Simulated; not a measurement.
# Ba3Zn2P4, PBE: a self-consistent calculation at fixed positions

Program: an electronic-structure code (development build), plane waves with its own PAW datasets. The cell is a known structure type with other elements put in, then strained and with its atoms displaced. It was generated, and needn't be a real material.

## Input

Lengths are in Å, energies in eV and positions fractional. Keys for the starting density, mixing and convergence are left out.

```yaml
crystal:
  lattice:
    - [0.002225, 4.513244, 0.00546]
    - [8.480711, -2.252438, -0.000644]
    - [2.846521, -0.006661, -6.661584]
  atoms:
    - { symbol: Ba, position: [0.148725, 0.266113, 0.399677] }
    - { symbol: Ba, position: [0.815356, 0.730549, 0.542601] }
    - { symbol: Ba, position: [0.016133, 0.016311, 0.985571] }
    - { symbol: Zn, position: [0.302851, 0.621842, 0.969587] }
    - { symbol: Zn, position: [0.674312, 0.400584, 0.050223] }
    - { symbol: P, position: [0.1784, 0.437456, 0.81567] }
    - { symbol: P, position: [0.789295, 0.609823, 0.159777] }
    - { symbol: P, position: [0.45438, 0.000902, 0.6564] }
    - { symbol: P, position: [0.503701, 0.006036, 0.337269] }
kpoints:
  mp_grid: { grid: [4, 3, 3], shift: [0.0, 0.0, 0.5] }
magnetization:
  spin_polarized: false
scf:
  occupations: { method: fermi_dirac }
  lower_state_search: "off"
hamiltonian:
  pseudopotentials: { kind: paw }
  xc: pbe
basis:
  ecutwfc: 420
```

## Result

- Free energy: -27515.8460 eV per cell, -3057.3162 eV per atom (its zero depends on the PAW datasets)
- Energy extrapolated to zero smearing: -27515.8363 eV per cell
- Valence electrons: 74
- k-points at the start of the run: 19
- Spin: not polarised

Electrons near each atom are the smooth valence density's integral over a sphere (radii in Å: Ba 1.40, Zn 1.40, P 1.39). The spheres may overlap, only waves up to 11 Å⁻¹ are summed, and the values aren't ionic charges.

| Atom | Electrons |
|---|---|
| Ba 1 | 7.39 |
| Ba 2 | 7.38 |
| Ba 3 | 7.36 |
| Zn 4 | 11.26 |
| Zn 5 | 11.27 |
| P 6 | 4.43 |
| P 7 | 4.54 |
| P 8 | 4.45 |
| P 9 | 4.48 |

Long-wave Fourier components of the smooth valence density, as its integral over the cell times exp(-iG·r), in electrons:

| h k l | d, Å | Re | Im |
|---|---|---|---|
| 0 1 0 | 7.800 | -9.55 | 1.27 |
| 0 0 1 | 6.662 | 14.6 | -2.89 |
| 0 1 1 | 6.475 | -21.1 | 1.53 |
| 1 0 0 | 4.338 | -0.46 | -1.08 |
| 1 -1 0 | 4.333 | 4.17 | -0.56 |
| 0 1 -1 | 4.300 | -8.76 | -0.64 |
| 0 2 1 | 4.151 | 16.8 | 0.74 |
| 0 2 0 | 3.900 | 6.57 | -2.73 |
| 1 -1 -1 | 3.833 | 2.10 | 1.45 |
| 1 0 1 | 3.827 | 3.36 | -0.93 |
| 0 1 2 | 3.620 | -4.78 | 6.21 |
| 1 0 -1 | 3.470 | -8.66 | -2.15 |
| 1 -1 1 | 3.461 | -9.36 | -2.13 |
| 1 1 0 | 3.412 | 4.41 | -2.11 |

This state isn't known to be the ground state.
